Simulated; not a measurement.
# Na6P2Se8, PBE: a self-consistent calculation at fixed positions

Program: an electronic-structure code (development build), plane waves with its own PAW datasets. The cell is a slab in vacuum. It was generated, and needn't be a real material.

## Input

Lengths are in Å, energies in eV and positions fractional. Keys for the starting density, mixing and convergence are left out.

```yaml
crystal:
  lattice:
    - [7.238291, 0.0, 0.0]
    - [-0.035023, 7.231419, 0.0]
    - [0.0, 0.0, 24.90370091]
  atoms:
    - { symbol: Na, position: [0.984209, 0.519013, 0.44782005] }
    - { symbol: Na, position: [0.484805, 0.023337, 0.49724388] }
    - { symbol: Na, position: [0.500587, 0.971812, 0.63446825] }
    - { symbol: Na, position: [0.96371, 0.470766, 0.5993206] }
    - { symbol: Na, position: [0.003159, 0.999804, 0.61347721] }
    - { symbol: Na, position: [0.513265, 0.520616, 0.47538374] }
    - { symbol: P, position: [0.016238, 0.955654, 0.47817667] }
    - { symbol: P, position: [0.515559, 0.469232, 0.61370376] }
    - { symbol: Se, position: [0.312033, 0.362711, 0.36849145] }
    - { symbol: Se, position: [0.381572, 0.691755, 0.57262286] }
    - { symbol: Se, position: [0.684855, 0.664769, 0.36553175] }
    - { symbol: Se, position: [0.672272, 0.302574, 0.56878147] }
    - { symbol: Se, position: [0.834145, 0.165883, 0.4303853] }
    - { symbol: Se, position: [0.830232, 0.802793, 0.51280199] }
    - { symbol: Se, position: [0.197373, 0.857788, 0.41813114] }
    - { symbol: Se, position: [0.15212, 0.168374, 0.51271326] }
kpoints:
  mp_grid: { grid: [3, 3, 1], shift: [0.0, 0.5, 0.0] }
magnetization:
  spin_polarized: false
scf:
  occupations: { method: fermi_dirac }
hamiltonian:
  pseudopotentials: { kind: paw }
  xc: pbe
basis:
  ecutwfc: 420
```

## Result

- Free energy: -54183.0687 eV per cell, -3386.4418 eV per atom (its zero depends on the PAW datasets)
- Energy extrapolated to zero smearing: -54182.8450 eV per cell
- Valence electrons: 192
- k-points at the start of the run: 5
- Spin: not polarised

Electrons near each atom are the smooth valence density's integral over a sphere (radii in Å: Na 1.40, P 1.39, Se 1.40). The spheres may overlap, only waves up to 11 Å⁻¹ are summed, and the values aren't ionic charges.

| Atom | Electrons |
|---|---|
| Na 1 | 8.28 |
| Na 2 | 8.31 |
| Na 3 | 8.21 |
| Na 4 | 8.25 |
| Na 5 | 8.19 |
| Na 6 | 8.22 |
| P 7 | 5.91 |
| P 8 | 5.03 |
| Se 9 | 14.54 |
| Se 10 | 15.20 |
| Se 11 | 14.55 |
| Se 12 | 15.37 |
| Se 13 | 14.93 |
| Se 14 | 15.43 |
| Se 15 | 15.09 |
| Se 16 | 15.33 |

Long-wave Fourier components of the smooth valence density, as its integral over the cell times exp(-iG·r), in electrons:

| h k l | d, Å | Re | Im |
|---|---|---|---|
| 0 0 1 | 24.904 | -165 | -6.37 |
| 0 0 2 | 12.452 | 97.5 | 6.69 |
| 0 0 3 | 8.301 | -24.8 | -0.23 |
| 1 0 0 | 7.238 | -1.87 | 5.06 |
| 0 1 0 | 7.231 | 1.21 | 2.20 |
| 1 0 1 | 6.951 | -5.69 | -8.93 |
| 1 0 -1 | 6.951 | 1.16 | -0.74 |
| 0 1 1 | 6.945 | -2.21 | 7.66 |
| 0 1 -1 | 6.945 | -6.43 | -9.76 |
| 1 0 2 | 6.258 | 16.7 | 13.7 |
| 1 0 -2 | 6.258 | 5.20 | -5.04 |
| 0 1 2 | 6.253 | 8.53 | -9.52 |
| 0 1 -2 | 6.253 | 14.3 | 6.54 |
| 0 0 4 | 6.226 | -21.9 | -7.68 |

This state isn't known to be the ground state.
